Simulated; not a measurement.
# Pr3Tl, PBE +U: a self-consistent calculation at fixed positions

Program: an electronic-structure code (development build), plane waves with its own PAW datasets. The cell matches entry 1537799 of the Crystallography Open Database, at 1.000 times its volume per atom.

## Input

Lengths are in Å, energies in eV and positions fractional. Keys for the starting density, mixing and convergence are left out.

```yaml
crystal:
  lattice:
    - [4.92565495, 0.0, 0.0]
    - [0.0, 4.92565495, 0.0]
    - [0.0, 0.0, 4.92565495]
  atoms:
    - { symbol: Pr, position: [0.0, 0.5, 0.5], spin: 2.0 }
    - { symbol: Pr, position: [0.5, 0.0, 0.5], spin: 2.0 }
    - { symbol: Pr, position: [0.5, 0.5, 0.0], spin: 2.0 }
    - { symbol: Tl, position: [0.0, 0.0, 0.0] }
kpoints:
  mp_grid: { grid: [4, 4, 4], shift: [0.5, 0.5, 0.5] }
magnetization:
  spin_polarized: true
scf:
  occupations: { method: gaussian, width: 0.1157 }
hamiltonian:
  pseudopotentials: { kind: paw }
  xc: pbe
  hubbard:
    projectors: all-electron-ortho-atomic
    sites: [{ species: Pr, l: f, u_eff: 2.52 }]
basis:
  ecutwfc: 420
```

## Result

- Free energy: -32247.1419 eV per cell, -8061.7855 eV per atom (its zero depends on the PAW datasets)
- Energy extrapolated to zero smearing: -32247.1236 eV per cell
- Valence electrons: 52
- k-points at the start of the run: 32 (the crystal's symmetry wasn't imposed)
- Spin: collinear
- Total spin moment of the cell: about 7.6 μB

Electrons near each atom are the smooth valence density's integral over a sphere (radii in Å: Pr 1.40, Tl 1.40). The spheres may overlap, only waves up to 11 Å⁻¹ are summed, and the values aren't ionic charges. The spin moments are the program's own, from other spheres that don't overlap.

| Atom | Electrons | Spin moment, μB |
|---|---|---|
| Pr 1 | 10.50 | 2.34 |
| Pr 2 | 10.50 | 2.34 |
| Pr 3 | 10.50 | 2.34 |
| Tl 4 | 11.41 | -0.03 |

Long-wave Fourier components of the smooth valence density, as its integral over the cell times exp(-iG·r), in electrons:

| h k l | d, Å | Re | Im |
|---|---|---|---|
| 0 0 1 | 4.926 | 0.95 | 0.00 |
| 0 1 0 | 4.926 | 0.95 | 0.00 |
| 1 0 0 | 4.926 | 0.95 | 0.00 |
| 0 1 1 | 3.483 | 1.34 | 0.00 |
| 0 1 -1 | 3.483 | 1.34 | 0.00 |
| 1 0 1 | 3.483 | 1.34 | 0.00 |
| 1 0 -1 | 3.483 | 1.34 | 0.00 |
| 1 1 0 | 3.483 | 1.34 | 0.00 |
| 1 -1 0 | 3.483 | 1.34 | 0.00 |
| 1 1 1 | 2.844 | 21.8 | 0.00 |
| 1 1 -1 | 2.844 | 21.8 | 0.00 |
| 1 -1 1 | 2.844 | 21.8 | 0.00 |
| 1 -1 -1 | 2.844 | 21.8 | 0.00 |
| 0 0 2 | 2.463 | 17.4 | 0.00 |

This state isn't known to be the ground state. An open f shell has many self-consistent states, and a run often ends in a higher one.
